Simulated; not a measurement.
# P3Ag3Pr3, PBE +U: a self-consistent calculation at fixed positions

Program: an electronic-structure code (development build), plane waves with its own PAW datasets. The cell is a known structure type with other elements put in, then strained and with its atoms displaced. It was generated, and needn't be a real material.

## Input

Lengths are in Å, energies in eV and positions fractional. Keys for the starting density, mixing and convergence are left out.

```yaml
crystal:
  lattice:
    - [7.170203, -0.073682, -0.042035]
    - [-3.648912, 6.123722, 0.060711]
    - [-0.024905, 0.027156, 4.238942]
  atoms:
    - { symbol: P, position: [0.355702, 0.683701, 0.97151] }
    - { symbol: P, position: [0.668429, 0.342094, 0.001597] }
    - { symbol: Ag, position: [0.249821, 0.017761, 0.981854] }
    - { symbol: Ag, position: [0.733246, 0.769639, 0.964004] }
    - { symbol: Ag, position: [0.98348, 0.251319, 0.944111] }
    - { symbol: Pr, position: [0.601013, 0.032336, 0.53793], spin: 2.0 }
    - { symbol: Pr, position: [0.396258, 0.387294, 0.51138], spin: 2.0 }
    - { symbol: Pr, position: [0.00034, 0.574887, 0.535456], spin: 2.0 }
    - { symbol: P, position: [0.008175, 0.035094, 0.470762] }
kpoints:
  mp_grid: { grid: [3, 3, 4], shift: [0.0, 0.0, 0.5] }
magnetization:
  spin_polarized: true
scf:
  occupations: { method: fermi_dirac, width: 0.0231 }
hamiltonian:
  pseudopotentials: { kind: paw }
  xc: pbe
  hubbard:
    projectors: all-electron-ortho-atomic
    sites: [{ species: Pr, l: f, u_eff: 3.98 }]
basis:
  ecutwfc: 420
```

## Result

- Free energy: -45845.9085 eV per cell, -5093.9898 eV per atom (its zero depends on the PAW datasets)
- Energy extrapolated to zero smearing: -45845.9018 eV per cell
- Valence electrons: 111
- k-points at the start of the run: 18
- Spin: collinear
- Total spin moment of the cell: about 7.1 μB

Electrons near each atom are the smooth valence density's integral over a sphere (radii in Å: P 1.39, Ag 1.40, Pr 1.40). The spheres may overlap, only waves up to 11 Å⁻¹ are summed, and the values aren't ionic charges. The spin moments are the program's own, from other spheres that don't overlap.

| Atom | Electrons | Spin moment, μB |
|---|---|---|
| P 1 | 4.59 | -0.01 |
| P 2 | 4.64 | -0.02 |
| Ag 3 | 18.13 | 0.03 |
| Ag 4 | 18.14 | 0.01 |
| Ag 5 | 18.25 | 0.02 |
| Pr 6 | 10.54 | 2.06 |
| Pr 7 | 10.54 | 2.01 |
| Pr 8 | 10.47 | 2.09 |
| P 9 | 4.59 | 0.00 |

Long-wave Fourier components of the smooth valence density, as its integral over the cell times exp(-iG·r), in electrons:

| h k l | d, Å | Re | Im |
|---|---|---|---|
| 1 -1 0 | 6.233 | 8.54 | 3.60 |
| 1 0 0 | 6.122 | 8.52 | 1.63 |
| 0 1 0 | 6.085 | 12.1 | -6.72 |
| 0 0 1 | 4.239 | 23.3 | 14.8 |
| 2 -1 0 | 3.584 | -22.9 | 12.2 |
| 1 -2 0 | 3.562 | -6.37 | -15.2 |
| 1 -1 -1 | 3.532 | 18.2 | 2.81 |
| 1 1 0 | 3.500 | -16.2 | -14.0 |
| 0 1 1 | 3.499 | 16.6 | 3.53 |
| 1 0 -1 | 3.490 | 13.0 | -1.97 |
| 1 0 1 | 3.479 | 8.32 | 5.16 |
| 1 -1 1 | 3.478 | 9.62 | 2.17 |
| 0 1 -1 | 3.457 | 13.9 | 1.12 |
| 2 -2 0 | 3.117 | -0.86 | 0.18 |

This state isn't known to be the ground state. An open f shell has many self-consistent states, and a run often ends in a higher one.
